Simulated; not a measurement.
# Rb2Cu2Np2S6, PBE: a self-consistent calculation at fixed positions

Program: an electronic-structure code (development build), plane waves with its own PAW datasets. The cell matches entry 4303823 of the Crystallography Open Database, at 1.019 times its volume per atom.

## Input

Lengths are in Å, energies in eV and positions fractional. Keys for the starting density, mixing and convergence are left out.

```yaml
crystal:
  lattice:
    - [3.987023, 0.0, 0.0]
    - [1.993511, -7.231151, 0.0]
    - [0.0, 0.0, -10.287305]
  atoms:
    - { symbol: Rb, position: [0.7418, 0.5164, 0.75] }
    - { symbol: Rb, position: [0.2582, 0.4836, 0.25] }
    - { symbol: Cu, position: [0.46517, 0.06966, 0.75] }
    - { symbol: Cu, position: [0.53483, 0.93034, 0.25] }
    - { symbol: Np, position: [0.0, 0.0, 0.0] }
    - { symbol: Np, position: [0.0, 0.0, 0.5] }
    - { symbol: S, position: [0.05873, 0.88254, 0.75] }
    - { symbol: S, position: [0.94127, 0.11746, 0.25] }
    - { symbol: S, position: [0.37895, 0.2421, 0.94161] }
    - { symbol: S, position: [0.62105, 0.7579, 0.44161] }
    - { symbol: S, position: [0.62105, 0.7579, 0.05839] }
    - { symbol: S, position: [0.37895, 0.2421, 0.55839] }
kpoints:
  mp_grid: { grid: [5, 3, 2], shift: [0.5, 0.5, 0.5] }
magnetization:
  spin_polarized: false
scf:
  occupations: { method: fermi_dirac }
  lower_state_search: "off"
hamiltonian:
  pseudopotentials: { kind: paw }
  xc: pbe
basis:
  ecutwfc: 420
```

## Result

- Free energy: -54339.2890 eV per cell, -4528.2741 eV per atom (its zero depends on the PAW datasets)
- Energy extrapolated to zero smearing: -54338.7864 eV per cell
- Valence electrons: 122
- k-points at the start of the run: 8
- Spin: not polarised

Electrons near each atom are the smooth valence density's integral over a sphere (radii in Å: Rb 1.40, Cu 1.40, Np 1.40, S 1.32). The spheres may overlap, only waves up to 11 Å⁻¹ are summed, and the values aren't ionic charges.

| Atom | Electrons |
|---|---|
| Rb 1 | 7.47 |
| Rb 2 | 7.47 |
| Cu 3 | 18.67 |
| Cu 4 | 18.67 |
| Np 5 | 12.08 |
| Np 6 | 12.08 |
| S 7 | 5.45 |
| S 8 | 5.45 |
| S 9 | 5.39 |
| S 10 | 5.39 |
| S 11 | 5.39 |
| S 12 | 5.39 |

Long-wave Fourier components of the smooth valence density, as the integral over the cell of the density times exp(-iG·r), in electrons:

| h k l | d, Å | Re | Im |
|---|---|---|---|
| 0 1 0 | 7.231 | 51.6 | 0.00 |
| 0 1 1 | 5.916 | 13.9 | 0.00 |
| 0 1 -1 | 5.916 | -13.9 | 0.00 |
| 0 0 2 | 5.144 | -21.1 | 0.00 |
| 0 1 2 | 4.191 | -4.66 | 0.00 |
| 0 1 -2 | 4.191 | -4.66 | 0.00 |
| 1 0 0 | 3.844 | -18.3 | 0.00 |
| 1 1 0 | 3.844 | -18.3 | 0.00 |
| 0 2 0 | 3.616 | 33.3 | 0.00 |
| 1 0 1 | 3.600 | 2.47 | 0.00 |
| 1 0 -1 | 3.600 | -2.47 | 0.00 |
| 1 1 1 | 3.600 | -2.47 | 0.00 |
| 1 1 -1 | 3.600 | 2.47 | 0.00 |
| 0 2 1 | 3.411 | 19.5 | 0.00 |

This state isn't known to be the ground state.
